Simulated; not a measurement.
# Au8Al2C6, r2SCAN: a self-consistent calculation at fixed positions

Program: an electronic-structure code (development build), plane waves with its own PAW datasets. The cell is a known structure type with other elements put in, then strained and with its atoms displaced. It was generated, and needn't be a real material.

## Input

Lengths are in Å, energies in eV and positions fractional. Keys for the starting density, mixing and convergence are left out.

```yaml
crystal:
  lattice:
    - [1.575752, 2.682153, -0.016065]
    - [-1.471887, 2.622187, -0.008203]
    - [-0.060907, -0.108542, 24.258265]
  atoms:
    - { symbol: Au, position: [0.387287, 0.2803, 0.062366] }
    - { symbol: Au, position: [0.718939, 0.653262, 0.574745] }
    - { symbol: Au, position: [0.31273, 0.388067, 0.452283] }
    - { symbol: Au, position: [0.754418, 0.515264, 0.941764] }
    - { symbol: Au, position: [0.071098, 0.079899, 0.165275] }
    - { symbol: Au, position: [0.969798, 0.056882, 0.664829] }
    - { symbol: Au, position: [0.986656, 0.005646, 0.336363] }
    - { symbol: Au, position: [0.039194, 0.974347, 0.843758] }
    - { symbol: Al, position: [0.361446, 0.278251, 0.250172] }
    - { symbol: Al, position: [0.681255, 0.616632, 0.74532] }
    - { symbol: C, position: [0.665863, 0.598334, 0.107335] }
    - { symbol: C, position: [0.331688, 0.263304, 0.604726] }
    - { symbol: C, position: [0.605317, 0.764747, 0.395841] }
    - { symbol: C, position: [0.323395, 0.283722, 0.893809] }
    - { symbol: C, position: [0.008471, 0.874702, 0.002332] }
    - { symbol: C, position: [0.969182, 0.986854, 0.498477] }
kpoints:
  mp_grid: { grid: [7, 7, 1], shift: [0.0, 0.0, 0.5] }
magnetization:
  spin_polarized: false
scf:
  occupations: { method: fermi_dirac }
  lower_state_search: "off"
hamiltonian:
  pseudopotentials: { kind: paw }
  xc: r2scan
basis:
  ecutwfc: 500
```

## Result

- Free energy: -107866.8950 eV per cell, -6741.6809 eV per atom (its zero depends on the PAW datasets)
- Energy extrapolated to zero smearing: -107866.7742 eV per cell
- Valence electrons: 182
- k-points at the start of the run: 25
- Spin: not polarised

Electrons near each atom are the smooth valence density's integral over a sphere (radii in Å: Au 1.40, Al 1.40, C 1.06). The spheres may overlap, only waves up to 11 Å⁻¹ are summed, and the values aren't ionic charges.

| Atom | Electrons |
|---|---|
| Au 1 | 18.55 |
| Au 2 | 18.98 |
| Au 3 | 18.53 |
| Au 4 | 18.48 |
| Au 5 | 18.29 |
| Au 6 | 18.30 |
| Au 7 | 18.07 |
| Au 8 | 18.27 |
| Al 9 | 2.17 |
| Al 10 | 2.11 |
| C 11 | 4.12 |
| C 12 | 4.63 |
| C 13 | 3.73 |
| C 14 | 4.11 |
| C 15 | 3.71 |
| C 16 | 3.82 |

Long-wave Fourier components of the smooth valence density, as its integral over the cell times exp(-iG·r), in electrons:

| h k l | d, Å | Re | Im |
|---|---|---|---|
| 0 0 1 | 24.257 | 0.74 | 1.90 |
| 0 0 2 | 12.129 | 25.4 | -4.30 |
| 0 0 3 | 8.086 | 1.27 | 5.33 |
| 0 0 4 | 6.064 | -37.5 | 2.51 |
| 0 0 5 | 4.851 | -3.52 | -5.29 |
| 0 0 6 | 4.043 | 16.8 | 5.21 |
| 0 0 7 | 3.465 | -0.09 | -14.7 |
| 0 0 8 | 3.032 | -45.2 | 18.5 |
| 0 0 9 | 2.695 | -4.13 | -7.60 |
| 1 0 0 | 2.687 | 26.0 | -0.28 |
| 1 0 -1 | 2.673 | 11.8 | -5.75 |
| 1 0 1 | 2.668 | -13.8 | 2.30 |
| 1 1 0 | 2.651 | 18.7 | -8.67 |
| 1 1 -1 | 2.637 | -3.22 | -9.21 |

This state isn't known to be the ground state.
